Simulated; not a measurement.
# P4Eu4Au4, PBE +U: a self-consistent calculation at fixed positions

Program: an electronic-structure code (development build), plane waves with its own PAW datasets. The cell matches entry 7209386 of the Crystallography Open Database, at 0.975 times its volume per atom.

## Input

Lengths are in Å, energies in eV and positions fractional. Keys for the starting density, mixing and convergence are left out.

```yaml
crystal:
  lattice:
    - [8.55243322, 0.0, 0.0]
    - [-2.1381083, 3.70331463, 0.0]
    - [0.0, 0.0, 8.1875717]
  atoms:
    - { symbol: P, position: [0.16665, 0.6667, 0.25] }
    - { symbol: P, position: [0.66665, 0.6667, 0.25] }
    - { symbol: P, position: [0.3333, 0.3333, 0.75] }
    - { symbol: P, position: [0.8333, 0.3333, 0.75] }
    - { symbol: Eu, position: [0.0, 0.0, 0.0] }
    - { symbol: Eu, position: [0.5, 0.0, 0.0] }
    - { symbol: Eu, position: [0.0, 0.0, 0.5] }
    - { symbol: Eu, position: [0.5, 0.0, 0.5] }
    - { symbol: Au, position: [0.16665, 0.6667, 0.75] }
    - { symbol: Au, position: [0.66665, 0.6667, 0.75] }
    - { symbol: Au, position: [0.3333, 0.3333, 0.25] }
    - { symbol: Au, position: [0.8333, 0.3333, 0.25] }
kpoints:
  mp_grid: { grid: [3, 5, 3], shift: [0.0, 0.5, 0.5] }
magnetization:
  spin_polarized: true
scf:
  occupations: { method: fermi_dirac, width: 0.0803 }
hamiltonian:
  pseudopotentials: { kind: paw }
  xc: pbe
  hubbard:
    projectors: all-electron-ortho-atomic
    sites: [{ species: Eu, l: f, u: 3.58, j: 0.87 }]
basis:
  ecutwfc: 420
```

## Result

- Free energy: -90696.5045 eV per cell, -7558.0420 eV per atom (its zero depends on the PAW datasets)
- Energy extrapolated to zero smearing: -90696.4819 eV per cell
- Valence electrons: 164
- k-points at the start of the run: 16
- Spin: collinear
- Total spin moment of the cell: about 28.0 μB

Electrons near each atom are the smooth valence density's integral over a sphere (radii in Å: P 1.39, Eu 1.40, Au 1.40). The spheres may overlap, only waves up to 11 Å⁻¹ are summed, and the values aren't ionic charges. The spin moments are the program's own, from other spheres that don't overlap.

| Atom | Electrons | Spin moment, μB |
|---|---|---|
| P 1 | 4.70 | -0.05 |
| P 2 | 4.70 | -0.05 |
| P 3 | 4.70 | -0.05 |
| P 4 | 4.70 | -0.05 |
| Eu 5 | 14.86 | 6.87 |
| Eu 6 | 14.86 | 6.87 |
| Eu 7 | 14.86 | 6.87 |
| Eu 8 | 14.86 | 6.87 |
| Au 9 | 18.06 | -0.02 |
| Au 10 | 18.06 | -0.02 |
| Au 11 | 18.06 | -0.02 |
| Au 12 | 18.06 | -0.02 |

Long-wave Fourier components of the smooth valence density, as its integral over the cell times exp(-iG·r), in electrons:

| h k l | d, Å | Re | Im |
|---|---|---|---|
| 0 0 2 | 4.094 | -20.9 | 0.00 |
| 0 1 0 | 3.703 | 13.2 | 0.00 |
| 2 0 0 | 3.703 | 13.2 | -0.01 |
| 2 -1 0 | 3.703 | 13.2 | -0.01 |
| 0 1 1 | 3.374 | -36.7 | 0.00 |
| 0 1 -1 | 3.374 | 36.7 | 0.00 |
| 2 0 1 | 3.374 | 36.7 | 0.01 |
| 2 0 -1 | 3.374 | -36.7 | -0.01 |
| 2 -1 1 | 3.374 | -36.7 | -0.01 |
| 2 -1 -1 | 3.374 | 36.7 | 0.01 |
| 0 1 2 | 2.746 | 60.3 | 0.00 |
| 0 1 -2 | 2.746 | 60.3 | 0.00 |
| 2 0 2 | 2.746 | 60.3 | 0.01 |
| 2 0 -2 | 2.746 | 60.3 | 0.01 |

This state isn't known to be the ground state.
